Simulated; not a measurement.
# Lu2Sr2Cu2S6, r2SCAN: a self-consistent calculation at fixed positions

Program: an electronic-structure code (development build), plane waves with its own PAW datasets. The cell matches entry 2021612 of the Crystallography Open Database, at 1.000 times its volume per atom.

## Input

Lengths are in Å, energies in eV and positions fractional. Keys for the starting density, mixing and convergence are left out.

```yaml
crystal:
  lattice:
    - [3.911008, 0.0, 0.0]
    - [1.955504, -6.475147, 0.0]
    - [0.0, 0.0, -10.020518]
  atoms:
    - { symbol: Lu, position: [0.0, 0.0, 0.0] }
    - { symbol: Lu, position: [0.0, 0.0, 0.5] }
    - { symbol: Sr, position: [0.74784, 0.50432, 0.75] }
    - { symbol: Sr, position: [0.25216, 0.49568, 0.25] }
    - { symbol: Cu, position: [0.47066, 0.05868, 0.75] }
    - { symbol: Cu, position: [0.52934, 0.94132, 0.25] }
    - { symbol: S, position: [0.36458, 0.27084, 0.9363] }
    - { symbol: S, position: [0.63542, 0.72916, 0.4363] }
    - { symbol: S, position: [0.63542, 0.72916, 0.0637] }
    - { symbol: S, position: [0.36458, 0.27084, 0.5637] }
    - { symbol: S, position: [0.0758, 0.8484, 0.75] }
    - { symbol: S, position: [0.9242, 0.1516, 0.25] }
kpoints:
  mp_grid: { grid: [5, 3, 2], shift: [0.5, 0.0, 0.0] }
magnetization:
  spin_polarized: false
scf:
  occupations: { method: fermi_dirac }
  lower_state_search: "off"
hamiltonian:
  pseudopotentials: { kind: paw }
  xc: r2scan
basis:
  ecutwfc: 500
```

## Result

- Free energy: -55318.1006 eV per cell, -4609.8417 eV per atom (its zero depends on the PAW datasets)
- Energy extrapolated to zero smearing: -55318.1006 eV per cell
- Valence electrons: 144
- k-points at the start of the run: 16
- Spin: not polarised

Electrons near each atom are the smooth valence density's integral over a sphere (radii in Å: Lu 1.40, Sr 1.40, Cu 1.40, S 1.32). The spheres may overlap, only waves up to 11 Å⁻¹ are summed, and the values aren't ionic charges.

| Atom | Electrons |
|---|---|
| Lu 1 | 22.88 |
| Lu 2 | 22.88 |
| Sr 3 | 7.98 |
| Sr 4 | 7.98 |
| Cu 5 | 18.78 |
| Cu 6 | 18.78 |
| S 7 | 5.45 |
| S 8 | 5.45 |
| S 9 | 5.45 |
| S 10 | 5.45 |
| S 11 | 5.54 |
| S 12 | 5.54 |

Long-wave Fourier components of the smooth valence density, as its integral over the cell times exp(-iG·r), in electrons:

| h k l | d, Å | Re | Im |
|---|---|---|---|
| 0 1 0 | 6.475 | 65.4 | 0.00 |
| 0 1 1 | 5.439 | 11.7 | 0.00 |
| 0 1 -1 | 5.439 | -11.7 | 0.00 |
| 0 0 2 | 5.010 | -2.20 | 0.00 |
| 0 1 2 | 3.962 | 15.3 | 0.00 |
| 0 1 -2 | 3.962 | 15.3 | 0.00 |
| 1 0 0 | 3.744 | 3.75 | 0.00 |
| 1 1 0 | 3.744 | 3.75 | 0.00 |
| 1 0 1 | 3.507 | 1.95 | 0.00 |
| 1 0 -1 | 3.507 | -1.95 | 0.00 |
| 1 1 1 | 3.507 | -1.95 | 0.00 |
| 1 1 -1 | 3.507 | 1.95 | 0.00 |
| 0 2 0 | 3.238 | 54.4 | 0.00 |
| 0 2 1 | 3.081 | 13.9 | 0.00 |

This state isn't known to be the ground state.
